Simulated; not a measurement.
# Sr4Sb4Mn2O12Co2S2, r2SCAN: a self-consistent calculation at fixed positions

Program: an electronic-structure code (development build), plane waves with its own PAW datasets. The cell is a stack of two films. It was generated, and needn't be a real material.

## Input

Lengths are in Å, energies in eV and positions fractional. Keys for the starting density, mixing and convergence are left out.

```yaml
crystal:
  lattice:
    - [5.230255, -0.074402, -0.069976]
    - [-0.081406, 5.684418, -0.017693]
    - [-0.16886, -0.03902, 12.758393]
  atoms:
    - { symbol: Sr, position: [0.051844, 0.297424, 0.228136] }
    - { symbol: Sr, position: [0.546222, 0.780747, 0.575854] }
    - { symbol: Sr, position: [0.591662, 0.810209, 0.242572] }
    - { symbol: Sr, position: [0.034584, 0.307496, 0.580438] }
    - { symbol: Sb, position: [0.55543, 0.301637, 0.080741] }
    - { symbol: Sb, position: [0.026314, 0.796535, 0.42133] }
    - { symbol: Mn, position: [0.040413, 0.829817, 0.087588] }
    - { symbol: Mn, position: [0.527027, 0.309585, 0.394444] }
    - { symbol: O, position: [0.52843, 0.316609, 0.25012] }
    - { symbol: O, position: [0.061347, 0.777367, 0.572144] }
    - { symbol: O, position: [0.084238, 0.821908, 0.254344] }
    - { symbol: O, position: [0.583056, 0.327861, 0.596903] }
    - { symbol: O, position: [0.777591, 0.493596, 0.065202] }
    - { symbol: O, position: [0.251033, 0.041913, 0.406048] }
    - { symbol: O, position: [0.802323, 0.078476, 0.05053] }
    - { symbol: O, position: [0.25557, 0.56808, 0.397631] }
    - { symbol: O, position: [0.282636, 0.062603, 0.065748] }
    - { symbol: O, position: [0.818497, 0.580339, 0.408408] }
    - { symbol: O, position: [0.262186, 0.512252, 0.062476] }
    - { symbol: O, position: [0.809183, 0.045275, 0.410068] }
    - { symbol: Co, position: [0.631285, 0.632096, 0.780815] }
    - { symbol: Co, position: [0.075857, 0.106721, 0.895046] }
    - { symbol: Sb, position: [0.343059, 0.978125, 0.772934] }
    - { symbol: Sb, position: [0.235216, 0.501551, 0.914967] }
    - { symbol: S, position: [0.747306, 0.233406, 0.757538] }
    - { symbol: S, position: [0.908445, 0.68578, 0.899311] }
kpoints:
  mp_grid: { grid: [4, 3, 2], shift: [0.5, 0.0, 0.5] }
magnetization:
  spin_polarized: false
scf:
  occupations: { method: fermi_dirac, width: 0.1365 }
  lower_state_search: "off"
hamiltonian:
  pseudopotentials: { kind: paw }
  xc: r2scan
basis:
  ecutwfc: 500
```

## Result

- Free energy: -66915.5801 eV per cell, -2573.6762 eV per atom (its zero depends on the PAW datasets)
- Energy extrapolated to zero smearing: -66915.0234 eV per cell
- Valence electrons: 248
- k-points at the start of the run: 12
- Spin: not polarised

Electrons near each atom are the smooth valence density's integral over a sphere (radii in Å: Sr 1.40, Sb 1.40, Mn 1.40, O 0.95, Co 1.39, S 1.32). The spheres may overlap, only waves up to 11 Å⁻¹ are summed, and the values aren't ionic charges.

| Atom | Electrons |
|---|---|
| Sr 1 | 8.05 |
| Sr 2 | 8.09 |
| Sr 3 | 8.02 |
| Sr 4 | 8.06 |
| Sb 5 | 14.96 |
| Sb 6 | 15.71 |
| Mn 7 | 14.83 |
| Mn 8 | 14.64 |
| O 9 | 5.75 |
| O 10 | 5.75 |
| O 11 | 5.68 |
| O 12 | 5.55 |
| O 13 | 6.07 |
| O 14 | 5.82 |
| O 15 | 5.78 |
| O 16 | 5.83 |
| O 17 | 5.78 |
| O 18 | 6.06 |
| O 19 | 5.88 |
| O 20 | 5.81 |
| Co 21 | 16.82 |
| Co 22 | 16.81 |
| Sb 23 | 13.31 |
| Sb 24 | 13.90 |
| S 25 | 5.34 |
| S 26 | 5.93 |

Long-wave Fourier components of the smooth valence density, as its integral over the cell times exp(-iG·r), in electrons:

| h k l | d, Å | Re | Im |
|---|---|---|---|
| 0 0 1 | 12.755 | 13.5 | -10.9 |
| 0 0 2 | 6.377 | 15.1 | 22.1 |
| 0 1 0 | 5.683 | -0.93 | 0.82 |
| 1 0 0 | 5.227 | 7.67 | -10.1 |
| 0 1 -1 | 5.204 | 6.94 | -11.0 |
| 0 1 1 | 5.178 | -6.12 | -10.1 |
| 1 0 -1 | 4.883 | 8.05 | -4.97 |
| 1 0 1 | 4.792 | 11.3 | -19.8 |
| 0 1 -2 | 4.257 | -2.19 | -6.67 |
| 0 0 3 | 4.252 | -8.34 | -36.8 |
| 0 1 2 | 4.229 | -6.70 | -6.86 |
| 1 0 -2 | 4.097 | 12.6 | -18.2 |
| 1 0 2 | 3.991 | 39.5 | -1.15 |
| 1 -1 0 | 3.903 | 23.0 | -38.2 |

This state isn't known to be the ground state.
